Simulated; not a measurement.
# S4Cu2, r2SCAN +U: a self-consistent calculation at fixed positions

Program: an electronic-structure code (development build), plane waves with its own PAW datasets. The cell is a known structure type with other elements put in, at an estimated volume. It was generated, and needn't be a real material.

## Input

Lengths are in Å, energies in eV and positions fractional. Keys for the starting density, mixing and convergence are left out.

```yaml
crystal:
  lattice:
    - [0.0, 3.20938375, 0.0]
    - [6.4187675, 0.0, 0.0]
    - [1.60469237, 1.60469237, -5.63669934]
  atoms:
    - { symbol: S, position: [0.34, 0.17, 0.32] }
    - { symbol: S, position: [0.34, 0.67, 0.32] }
    - { symbol: S, position: [0.66, 0.33, 0.68] }
    - { symbol: S, position: [0.66, 0.83, 0.68] }
    - { symbol: Cu, position: [0.0, 0.0, 0.0], spin: 1.0 }
    - { symbol: Cu, position: [0.0, 0.5, 0.0], spin: 1.0 }
kpoints:
  mp_grid: { grid: [6, 3, 3], shift: [0.5, 0.0, 0.5] }
magnetization:
  spin_polarized: true
scf:
  occupations: { method: fermi_dirac, width: 0.0173 }
hamiltonian:
  pseudopotentials: { kind: paw }
  xc: r2scan
  hubbard:
    projectors: all-electron-ortho-atomic
    sites: [{ species: Cu, l: d, u: 4.85, j: 0.73 }]
basis:
  ecutwfc: 500
```

## Result

- Free energy: -16878.9067 eV per cell, -2813.1511 eV per atom (its zero depends on the PAW datasets)
- Energy extrapolated to zero smearing: -16878.9037 eV per cell
- Valence electrons: 62
- k-points at the start of the run: 27
- Spin: collinear
- Total spin moment of the cell: about 1.0 μB

Electrons near each atom are the smooth valence density's integral over a sphere (radii in Å: S 1.32, Cu 1.40). The spheres may overlap, only waves up to 11 Å⁻¹ are summed, and the values aren't ionic charges. The spin moments are the program's own, from other spheres that don't overlap.

| Atom | Electrons | Spin moment, μB |
|---|---|---|
| S 1 | 4.87 | 0.21 |
| S 2 | 4.87 | 0.21 |
| S 3 | 4.87 | 0.21 |
| S 4 | 4.87 | 0.21 |
| Cu 5 | 18.04 | 0.03 |
| Cu 6 | 18.04 | 0.03 |

Long-wave Fourier components of the smooth valence density, as the integral over the cell of the density times exp(-iG·r), in electrons:

| h k l | d, Å | Re | Im |
|---|---|---|---|
| 0 0 1 | 5.637 | 26.8 | 0.00 |
| 0 2 1 | 3.087 | 23.8 | 0.00 |
| 1 0 0 | 3.087 | 23.8 | 0.00 |
| 1 0 1 | 3.087 | 23.8 | 0.00 |
| 0 2 0 | 3.087 | 23.8 | 0.00 |
| 0 0 2 | 2.818 | 22.6 | 0.00 |
| 0 2 2 | 2.441 | 32.5 | 0.00 |
| 1 0 2 | 2.441 | 32.5 | 0.00 |
| 1 0 -1 | 2.441 | 32.5 | 0.00 |
| 0 2 -1 | 2.441 | 32.5 | 0.00 |
| 1 2 1 | 2.269 | 30.2 | 0.00 |
| 1 -2 0 | 2.269 | 30.2 | 0.00 |
| 1 2 2 | 2.105 | 22.3 | 0.00 |
| 1 -2 -1 | 2.105 | 22.3 | 0.00 |

This state isn't known to be the ground state.
